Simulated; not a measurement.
# Fe2Ni4, r2SCAN: a self-consistent calculation at fixed positions

Program: an electronic-structure code (development build), plane waves with its own PAW datasets. The cell is a known structure type with other elements put in, at an estimated volume. It was generated, and needn't be a real material.

## Input

Lengths are in Å, energies in eV and positions fractional. Keys for the starting density, mixing and convergence are left out.

```yaml
crystal:
  lattice:
    - [0.0, 3.116758, 3.116758]
    - [3.116758, 0.0, 3.116758]
    - [3.116758, 3.116758, 0.0]
  atoms:
    - { symbol: Fe, position: [0.0, 0.0, 0.0] }
    - { symbol: Fe, position: [0.25, 0.25, 0.25] }
    - { symbol: Ni, position: [0.625, 0.625, 0.625] }
    - { symbol: Ni, position: [0.125, 0.625, 0.625] }
    - { symbol: Ni, position: [0.625, 0.625, 0.125] }
    - { symbol: Ni, position: [0.625, 0.125, 0.625] }
kpoints:
  mp_grid: { grid: [5, 5, 5], shift: [0.0, 0.0, 0.0] }
magnetization:
  spin_polarized: false
scf:
  occupations: { method: fermi_dirac }
  lower_state_search: "off"
hamiltonian:
  pseudopotentials: { kind: paw }
  xc: r2scan
basis:
  ecutwfc: 500
```

## Result

- Free energy: -32348.7881 eV per cell, -5391.4647 eV per atom (its zero depends on the PAW datasets)
- Energy extrapolated to zero smearing: -32348.5444 eV per cell
- Valence electrons: 104
- k-points at the start of the run: 10
- Spin: not polarised

Electrons near each atom are the smooth valence density's integral over a sphere (radii in Å: Fe 1.40, Ni 1.38). The spheres may overlap, only waves up to 11 Å⁻¹ are summed, and the values aren't ionic charges.

| Atom | Electrons |
|---|---|
| Fe 1 | 15.85 |
| Fe 2 | 15.85 |
| Ni 3 | 18.68 |
| Ni 4 | 18.68 |
| Ni 5 | 18.68 |
| Ni 6 | 18.68 |

Long-wave Fourier components of the smooth valence density, as its integral over the cell times exp(-iG·r), in electrons:

| h k l | d, Å | Re | Im |
|---|---|---|---|
| 0 0 1 | 3.599 | -8.25 | 8.25 |
| 0 1 0 | 3.599 | -8.25 | 8.25 |
| 1 0 0 | 3.599 | -8.25 | 8.25 |
| 1 1 1 | 3.599 | -8.25 | -8.25 |
| 0 1 -1 | 2.204 | 18.3 | 0.00 |
| 1 0 -1 | 2.204 | 18.3 | 0.00 |
| 1 1 2 | 2.204 | 18.3 | 0.00 |
| 1 2 1 | 2.204 | 18.3 | 0.00 |
| 1 -1 0 | 2.204 | 18.3 | 0.00 |
| 2 1 1 | 2.204 | 18.3 | 0.00 |
| 0 1 2 | 1.879 | 21.8 | 21.8 |
| 0 2 1 | 1.879 | 21.8 | 21.8 |
| 1 0 2 | 1.879 | 21.8 | 21.8 |
| 1 1 -1 | 1.879 | 21.8 | -21.8 |

This state isn't known to be the ground state.
